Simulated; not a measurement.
# SbO6EuBa2, r2SCAN: a self-consistent calculation at fixed positions

Program: an electronic-structure code (development build), plane waves with its own PAW datasets. The cell is strained, with displaced atoms. It was generated, and needn't be a real material.

## Input

Lengths are in Å, energies in eV and positions fractional. Keys for the starting density, mixing and convergence are left out.

```yaml
crystal:
  lattice:
    - [0.003746, 4.112955, 4.120664]
    - [4.119529, 0.00499, 4.11942]
    - [4.121379, 4.113561, 0.00314]
  atoms:
    - { symbol: Sb, position: [0.992486, 0.020897, 0.991805] }
    - { symbol: O, position: [0.775003, 0.230313, 0.251144] }
    - { symbol: O, position: [0.248809, 0.754508, 0.232978] }
    - { symbol: O, position: [0.228409, 0.758811, 0.775086] }
    - { symbol: O, position: [0.743233, 0.266522, 0.764849] }
    - { symbol: O, position: [0.240462, 0.232068, 0.762852] }
    - { symbol: O, position: [0.760867, 0.75596, 0.243393] }
    - { symbol: Eu, position: [0.512251, 0.485292, 0.512668], spin: 5.25 }
    - { symbol: Ba, position: [0.248746, 0.246885, 0.269128] }
    - { symbol: Ba, position: [0.728983, 0.73971, 0.762312] }
kpoints:
  mp_grid: { grid: [4, 4, 4], shift: [0.0, 0.0, 0.0] }
magnetization:
  spin_polarized: true
  magnetic_field: -11.66
scf:
  occupations: { method: methfessel_paxton, width: 0.1335 }
hamiltonian:
  pseudopotentials: { kind: paw }
  xc: r2scan
basis:
  ecutwfc: 500
```

## Result

- Free energy: -30630.0486 eV per cell, -3063.0049 eV per atom (its zero depends on the PAW datasets)
- Energy extrapolated to zero smearing: -30630.0488 eV per cell
- Valence electrons: 88
- k-points at the start of the run: 36
- Spin: collinear
- Total spin moment of the cell: about -6.0 μB

Electrons near each atom are the smooth valence density's integral over a sphere (radii in Å: Sb 1.40, O 0.95, Eu 1.40, Ba 1.40). The spheres may overlap, only waves up to 11 Å⁻¹ are summed, and the values aren't ionic charges. The spin moments are the program's own, from other spheres that don't overlap.

| Atom | Electrons | Spin moment, μB |
|---|---|---|
| Sb 1 | 14.13 | 0.00 |
| O 2 | 5.83 | 0.01 |
| O 3 | 5.76 | 0.01 |
| O 4 | 5.79 | 0.01 |
| O 5 | 5.88 | 0.01 |
| O 6 | 5.85 | 0.01 |
| O 7 | 5.78 | 0.01 |
| Eu 8 | 15.37 | -5.70 |
| Ba 9 | 7.39 | 0.00 |
| Ba 10 | 7.40 | 0.00 |

Long-wave Fourier components of the smooth valence density, as its integral over the cell times exp(-iG·r), in electrons:

| h k l | d, Å | Re | Im |
|---|---|---|---|
| 1 1 1 | 4.757 | 2.16 | 0.40 |
| 0 0 1 | 4.752 | 0.81 | 1.50 |
| 1 0 0 | 4.752 | -0.17 | 1.39 |
| 0 1 0 | 4.750 | -0.48 | -2.48 |
| 0 1 1 | 4.119 | 22.6 | -0.01 |
| 1 1 0 | 4.119 | 22.7 | -2.45 |
| 1 0 1 | 4.111 | 22.4 | -2.09 |
| 1 2 1 | 2.913 | 15.2 | -1.89 |
| 1 0 -1 | 2.912 | 15.5 | 0.47 |
| 1 1 2 | 2.912 | 15.5 | -0.27 |
| 2 1 1 | 2.911 | 15.2 | -1.29 |
| 0 1 -1 | 2.908 | 15.1 | 2.15 |
| 1 -1 0 | 2.908 | 15.3 | -0.70 |
| 1 2 2 | 2.485 | 0.12 | -0.40 |

This state isn't known to be the ground state.
